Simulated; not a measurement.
# Ag2Re2S4, revPBE: a self-consistent calculation at fixed positions

Program: an electronic-structure code (development build), plane waves with its own PAW datasets. The cell is a known structure type with other elements put in, at an estimated volume. It was generated, and needn't be a real material.

## Input

Lengths are in Å, energies in eV and positions fractional. Keys for the starting density, mixing and convergence are left out.

```yaml
crystal:
  lattice:
    - [0.0, 5.507348, 0.0]
    - [5.507348, 0.0, 0.0]
    - [2.753674, 2.753674, -5.494029]
  atoms:
    - { symbol: Ag, position: [0.0, 0.0, 0.0] }
    - { symbol: Ag, position: [0.75, 0.25, 0.5] }
    - { symbol: Re, position: [0.5, 0.5, 0.0] }
    - { symbol: Re, position: [0.25, 0.75, 0.5] }
    - { symbol: S, position: [0.375, 0.4107, 0.75] }
    - { symbol: S, position: [0.5893, 0.125, 0.25] }
    - { symbol: S, position: [0.875, 0.8393, 0.75] }
    - { symbol: S, position: [0.1607, 0.625, 0.25] }
kpoints:
  mp_grid: { grid: [4, 4, 4], shift: [0.0, 0.0, 0.0] }
magnetization:
  spin_polarized: false
scf:
  occupations: { method: cold, width: 0.0793 }
  lower_state_search: "off"
hamiltonian:
  pseudopotentials: { kind: paw }
  xc: revpbe
basis:
  ecutwfc: 420
```

## Result

- Free energy: -40564.3930 eV per cell, -5070.5491 eV per atom (its zero depends on the PAW datasets)
- Energy extrapolated to zero smearing: -40564.3934 eV per cell
- Valence electrons: 92
- k-points at the start of the run: 13
- Spin: not polarised

Electrons near each atom are the smooth valence density's integral over a sphere (radii in Å: Ag 1.40, Re 1.40, S 1.32). The spheres may overlap, only waves up to 11 Å⁻¹ are summed, and the values aren't ionic charges.

| Atom | Electrons |
|---|---|
| Ag 1 | 18.10 |
| Ag 2 | 18.10 |
| Re 3 | 13.92 |
| Re 4 | 13.92 |
| S 5 | 5.68 |
| S 6 | 5.68 |
| S 7 | 5.68 |
| S 8 | 5.68 |

Long-wave Fourier components of the smooth valence density, as its integral over the cell times exp(-iG·r), in electrons:

| h k l | d, Å | Re | Im |
|---|---|---|---|
| 0 1 0 | 4.923 | 2.94 | -2.94 |
| 0 1 1 | 4.923 | 2.94 | 2.94 |
| 1 0 0 | 4.923 | 2.94 | 2.94 |
| 1 0 1 | 4.923 | 2.94 | -2.94 |
| 1 1 0 | 3.177 | 43.6 | 11.2 |
| 1 1 2 | 3.177 | 43.6 | -11.2 |
| 1 -1 1 | 3.177 | 43.6 | 11.2 |
| 1 -1 -1 | 3.177 | 43.6 | -11.2 |
| 0 1 2 | 3.050 | 5.27 | -5.27 |
| 0 1 -1 | 3.050 | 5.27 | 5.27 |
| 1 0 2 | 3.050 | 5.27 | 5.27 |
| 1 0 -1 | 3.050 | 5.27 | -5.27 |
| 0 2 1 | 2.754 | 30.3 | 0.00 |
| 2 0 1 | 2.754 | 30.3 | 0.00 |

This state isn't known to be the ground state.
